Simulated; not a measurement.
# YIr2Si2, r2SCAN: a self-consistent calculation at fixed positions

Program: an electronic-structure code (development build), plane waves with its own PAW datasets. The cell is strained, with displaced atoms. It was generated, and needn't be a real material.

## Input

Lengths are in Å, energies in eV and positions fractional. Keys for the starting density, mixing and convergence are left out.

```yaml
crystal:
  lattice:
    - [0.09328, 4.1067, -0.011721]
    - [4.082457, 0.09328, 0.004732]
    - [2.082082, 2.114323, -4.979479]
  atoms:
    - { symbol: "Y", position: [0.033062, 0.023013, 0.007243] }
    - { symbol: Ir, position: [0.777802, 0.246465, 0.514779] }
    - { symbol: Ir, position: [0.235671, 0.785742, 0.447364] }
    - { symbol: Si, position: [0.393097, 0.379105, 0.287165] }
    - { symbol: Si, position: [0.60403, 0.575128, 0.752626] }
kpoints:
  mp_grid: { grid: [5, 5, 4], shift: [0.0, 0.5, 0.0] }
magnetization:
  spin_polarized: false
scf:
  occupations: { method: fermi_dirac, width: 0.1176 }
  lower_state_search: "off"
hamiltonian:
  pseudopotentials: { kind: paw }
  xc: r2scan
basis:
  ecutwfc: 500
```

## Result

- Free energy: -29039.1684 eV per cell, -5807.8337 eV per atom (its zero depends on the PAW datasets)
- Energy extrapolated to zero smearing: -29039.1132 eV per cell
- Valence electrons: 53
- k-points at the start of the run: 51
- Spin: not polarised

Electrons near each atom are the smooth valence density's integral over a sphere (radii in Å: Y 1.40, Ir 1.40, Si 1.40). The spheres may overlap, only waves up to 11 Å⁻¹ are summed, and the values aren't ionic charges.

| Atom | Electrons |
|---|---|
| Y 1 | 8.88 |
| Ir 2 | 16.49 |
| Ir 3 | 16.52 |
| Si 4 | 4.51 |
| Si 5 | 3.96 |

Long-wave Fourier components of the smooth valence density, as its integral over the cell times exp(-iG·r), in electrons:

| h k l | d, Å | Re | Im |
|---|---|---|---|
| 0 0 1 | 4.976 | -19.5 | -3.55 |
| 1 0 1 | 3.801 | -3.71 | -2.09 |
| 1 0 0 | 3.786 | 6.76 | -1.56 |
| 0 1 0 | 3.778 | 6.57 | -1.68 |
| 0 1 1 | 3.771 | 6.92 | -1.27 |
| 1 1 1 | 2.961 | -12.7 | -1.46 |
| 1 -1 0 | 2.829 | -11.6 | -1.66 |
| 1 0 2 | 2.587 | 14.0 | 0.19 |
| 0 1 -1 | 2.577 | -0.37 | 1.04 |
| 1 0 -1 | 2.572 | 6.47 | -0.80 |
| 0 1 2 | 2.571 | 0.28 | -1.83 |
| 1 1 2 | 2.547 | 18.2 | -0.34 |
| 1 1 0 | 2.542 | 20.7 | -3.76 |
| 0 0 2 | 2.488 | 17.1 | 3.39 |

This state isn't known to be the ground state.
